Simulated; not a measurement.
# Cs2Ni2Br6, r2SCAN: a self-consistent calculation at fixed positions

Program: an electronic-structure code (development build), plane waves with its own PAW datasets. The cell matches entry 1562944 of the Crystallography Open Database, at 1.000 times its volume per atom.

## Input

Lengths are in Å, energies in eV and positions fractional. Keys for the starting density, mixing and convergence are left out.

```yaml
crystal:
  lattice:
    - [7.431527, 0.0, 0.0]
    - [-3.715763, 6.435893, 0.0]
    - [0.0, 0.0, 6.202573]
  atoms:
    - { symbol: Cs, position: [0.3333, 0.6667, 0.75] }
    - { symbol: Cs, position: [0.6666, 0.3333, 0.25] }
    - { symbol: Ni, position: [0.0, 0.0, 0.0] }
    - { symbol: Ni, position: [0.0, 0.0, 0.5] }
    - { symbol: Br, position: [0.15752, 0.31504, 0.25] }
    - { symbol: Br, position: [0.84248, 0.15752, 0.75] }
    - { symbol: Br, position: [0.68496, 0.84248, 0.25] }
    - { symbol: Br, position: [0.84248, 0.68496, 0.75] }
    - { symbol: Br, position: [0.15752, 0.84248, 0.25] }
    - { symbol: Br, position: [0.31504, 0.15752, 0.75] }
kpoints:
  mp_grid: { grid: [3, 3, 3], shift: [0.0, 0.0, 0.5] }
magnetization:
  spin_polarized: false
scf:
  occupations: { method: fermi_dirac }
  lower_state_search: "off"
hamiltonian:
  pseudopotentials: { kind: paw }
  xc: r2scan
basis:
  ecutwfc: 500
```

## Result

- Free energy: -39830.1043 eV per cell, -3983.0104 eV per atom (its zero depends on the PAW datasets)
- Energy extrapolated to zero smearing: -39829.9086 eV per cell
- Valence electrons: 96
- k-points at the start of the run: 8
- Spin: not polarised

Electrons near each atom are the smooth valence density's integral over a sphere (radii in Å: Cs 1.40, Ni 1.38, Br 1.40). The spheres may overlap, only waves up to 11 Å⁻¹ are summed, and the values aren't ionic charges.

| Atom | Electrons |
|---|---|
| Cs 1 | 6.67 |
| Cs 2 | 6.67 |
| Ni 3 | 17.29 |
| Ni 4 | 17.29 |
| Br 5 | 6.12 |
| Br 6 | 6.12 |
| Br 7 | 6.12 |
| Br 8 | 6.12 |
| Br 9 | 6.12 |
| Br 10 | 6.12 |

Long-wave Fourier components of the smooth valence density, as its integral over the cell times exp(-iG·r), in electrons:

| h k l | d, Å | Re | Im |
|---|---|---|---|
| 0 1 0 | 6.436 | 34.7 | 0.00 |
| 1 0 0 | 6.436 | 34.7 | 0.00 |
| 1 -1 0 | 6.436 | 34.7 | 0.00 |
| 0 1 1 | 4.466 | -1.94 | 0.00 |
| 0 1 -1 | 4.466 | 1.94 | 0.00 |
| 1 0 1 | 4.466 | 1.94 | 0.00 |
| 1 0 -1 | 4.466 | -1.94 | 0.00 |
| 1 -1 1 | 4.466 | -1.94 | 0.00 |
| 1 -1 -1 | 4.466 | 1.94 | 0.00 |
| 1 1 0 | 3.716 | 30.1 | 0.00 |
| 1 -2 0 | 3.716 | 30.1 | 0.00 |
| 2 -1 0 | 3.716 | 30.1 | 0.01 |
| 0 2 0 | 3.218 | 14.9 | 0.00 |
| 2 0 0 | 3.218 | 14.9 | 0.00 |

This state isn't known to be the ground state.
